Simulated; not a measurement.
# BaSm2NiO5, PBE: a self-consistent calculation at fixed positions

Program: an electronic-structure code (development build), plane waves with its own PAW datasets. The cell is strained, with displaced atoms. It was generated, and needn't be a real material.

## Input

Lengths are in Å, energies in eV and positions fractional. Keys for the starting density, mixing and convergence are left out.

```yaml
crystal:
  lattice:
    - [-0.005456, 5.832493, -0.08715]
    - [3.694868, -0.003535, 0.048623]
    - [1.770869, 3.00022, -6.111611]
  atoms:
    - { symbol: Ba, position: [0.99861, 0.994545, 0.999021] }
    - { symbol: Sm, position: [0.697972, 0.211875, 0.595613] }
    - { symbol: Sm, position: [0.29277, 0.798053, 0.398541] }
    - { symbol: Ni, position: [0.50315, 0.507264, 0.000586] }
    - { symbol: O, position: [0.098315, 0.3599, 0.303334] }
    - { symbol: O, position: [0.59176, 0.353988, 0.295049] }
    - { symbol: O, position: [0.874062, 0.643771, 0.705818] }
    - { symbol: O, position: [0.412342, 0.639907, 0.706078] }
    - { symbol: O, position: [0.488313, 0.988694, 0.006782] }
kpoints:
  mp_grid: { grid: [4, 5, 3], shift: [0.0, 0.5, 0.5] }
magnetization:
  spin_polarized: false
scf:
  occupations: { method: fermi_dirac }
  lower_state_search: "off"
hamiltonian:
  pseudopotentials: { kind: paw }
  xc: pbe
basis:
  ecutwfc: 420
```

## Result

- Free energy: -31116.7219 eV per cell, -3457.4135 eV per atom (its zero depends on the PAW datasets)
- Energy extrapolated to zero smearing: -31115.9980 eV per cell
- Valence electrons: 90
- k-points at the start of the run: 31
- Spin: not polarised

Electrons near each atom are the smooth valence density's integral over a sphere (radii in Å: Ba 1.40, Sm 1.40, Ni 1.38, O 0.95). The spheres may overlap, only waves up to 11 Å⁻¹ are summed, and the values aren't ionic charges.

| Atom | Electrons |
|---|---|
| Ba 1 | 7.34 |
| Sm 2 | 13.83 |
| Sm 3 | 13.78 |
| Ni 4 | 18.09 |
| O 5 | 5.63 |
| O 6 | 5.61 |
| O 7 | 5.62 |
| O 8 | 5.61 |
| O 9 | 5.75 |

Long-wave Fourier components of the smooth valence density, as its integral over the cell times exp(-iG·r), in electrons:

| h k l | d, Å | Re | Im |
|---|---|---|---|
| 0 0 1 | 6.089 | 1.35 | -0.55 |
| 1 0 1 | 5.319 | -24.1 | -0.77 |
| 1 0 0 | 5.201 | -23.4 | 0.62 |
| 0 1 0 | 3.560 | -12.2 | 0.96 |
| 0 1 1 | 3.510 | -9.55 | 1.07 |
| 1 0 2 | 3.378 | 2.47 | 1.42 |
| 1 0 -1 | 3.287 | 1.17 | 0.29 |
| 1 -1 0 | 3.122 | -3.99 | -0.84 |
| 1 1 1 | 3.119 | -3.64 | -1.48 |
| 0 0 2 | 3.044 | 12.2 | 0.25 |
| 2 0 1 | 2.915 | 20.2 | 0.24 |
| 1 -1 1 | 2.821 | 25.0 | 2.34 |
| 1 1 0 | 2.782 | 25.0 | -1.95 |
| 1 1 2 | 2.769 | 23.7 | -0.47 |

This state isn't known to be the ground state.
